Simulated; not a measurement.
# Bi2O9SrTa2, PBE: a self-consistent calculation at fixed positions

Program: an electronic-structure code (development build), plane waves with its own PAW datasets. The cell is strained, with displaced atoms. It was generated, and needn't be a real material.

## Input

Lengths are in Å, energies in eV and positions fractional. Keys for the starting density, mixing and convergence are left out.

```yaml
crystal:
  lattice:
    - [-1.94992251, 1.95722879, 12.47583392]
    - [1.97781051, -1.95990422, 12.48060771]
    - [1.94499359, 1.95497531, -12.4762518]
  atoms:
    - { symbol: Bi, position: [0.18048893, 0.19222644, 0.97189367] }
    - { symbol: Bi, position: [0.82785026, 0.80356898, 0.0367761] }
    - { symbol: O, position: [0.47617991, 0.50891052, 0.98742718] }
    - { symbol: O, position: [0.34332418, 0.35294553, 0.99817504] }
    - { symbol: O, position: [0.63396405, 0.62792076, 0.94688219] }
    - { symbol: Sr, position: [0.99880061, 0.00162354, 0.9977236] }
    - { symbol: O, position: [0.73298934, 0.23031469, 0.45759701] }
    - { symbol: O, position: [0.23674198, 0.76506138, 0.51296283] }
    - { symbol: O, position: [0.56977107, 0.08611496, 0.5101059] }
    - { symbol: O, position: [0.08301687, 0.58410446, 0.51331866] }
    - { symbol: O, position: [0.39189017, 0.90639651, 0.44549562] }
    - { symbol: O, position: [0.92517204, 0.44952966, 0.52316913] }
    - { symbol: Ta, position: [0.42554329, 0.40731941, 0.01435925] }
    - { symbol: Ta, position: [0.59298656, 0.60624756, 0.01749812] }
kpoints:
  mp_grid: { grid: [5, 5, 6], shift: [0.0, 0.0, 0.5] }
magnetization:
  spin_polarized: false
scf:
  occupations: { method: fermi_dirac }
  lower_state_search: "off"
hamiltonian:
  pseudopotentials: { kind: paw }
  xc: pbe
basis:
  ecutwfc: 420
```

## Result

- Free energy: -53313.4217 eV per cell, -3808.1015 eV per atom (its zero depends on the PAW datasets)
- Energy extrapolated to zero smearing: -53313.3755 eV per cell
- Valence electrons: 120
- k-points at the start of the run: 75
- Spin: not polarised

Electrons near each atom are the smooth valence density's integral over a sphere (radii in Å: Bi 1.40, O 0.95, Sr 1.40, Ta 1.40). The spheres may overlap, only waves up to 11 Å⁻¹ are summed, and the values aren't ionic charges.

| Atom | Electrons |
|---|---|
| Bi 1 | 12.63 |
| Bi 2 | 12.64 |
| O 3 | 5.64 |
| O 4 | 6.23 |
| O 5 | 5.90 |
| Sr 6 | 8.07 |
| O 7 | 5.67 |
| O 8 | 5.69 |
| O 9 | 5.77 |
| O 10 | 5.79 |
| O 11 | 5.77 |
| O 12 | 5.78 |
| Ta 13 | 13.33 |
| Ta 14 | 12.44 |

Long-wave Fourier components of the smooth valence density, as the integral over the cell of the density times exp(-iG·r), in electrons:

| h k l | d, Å | Re | Im |
|---|---|---|---|
| 1 1 -1 | 12.478 | 0.44 | -0.51 |
| 2 2 -2 | 6.239 | 4.56 | 1.44 |
| 3 3 -3 | 4.159 | -20.6 | -1.14 |
| 0 1 0 | 3.877 | -12.0 | 1.68 |
| 1 0 -1 | 3.874 | -14.0 | -1.50 |
| 0 1 -1 | 3.865 | -14.5 | 1.62 |
| 1 0 0 | 3.865 | -10.5 | -1.87 |
| 1 2 -1 | 3.551 | -3.67 | -0.09 |
| 2 1 -2 | 3.545 | 1.79 | -2.22 |
| 1 2 -2 | 3.541 | -1.74 | -1.31 |
| 2 1 -1 | 3.540 | -4.48 | -0.72 |
| 4 4 -4 | 3.119 | -10.1 | -0.04 |
| 2 3 -2 | 3.088 | 28.4 | -1.11 |
| 3 2 -3 | 3.081 | 25.6 | 1.05 |

This state isn't known to be the ground state.
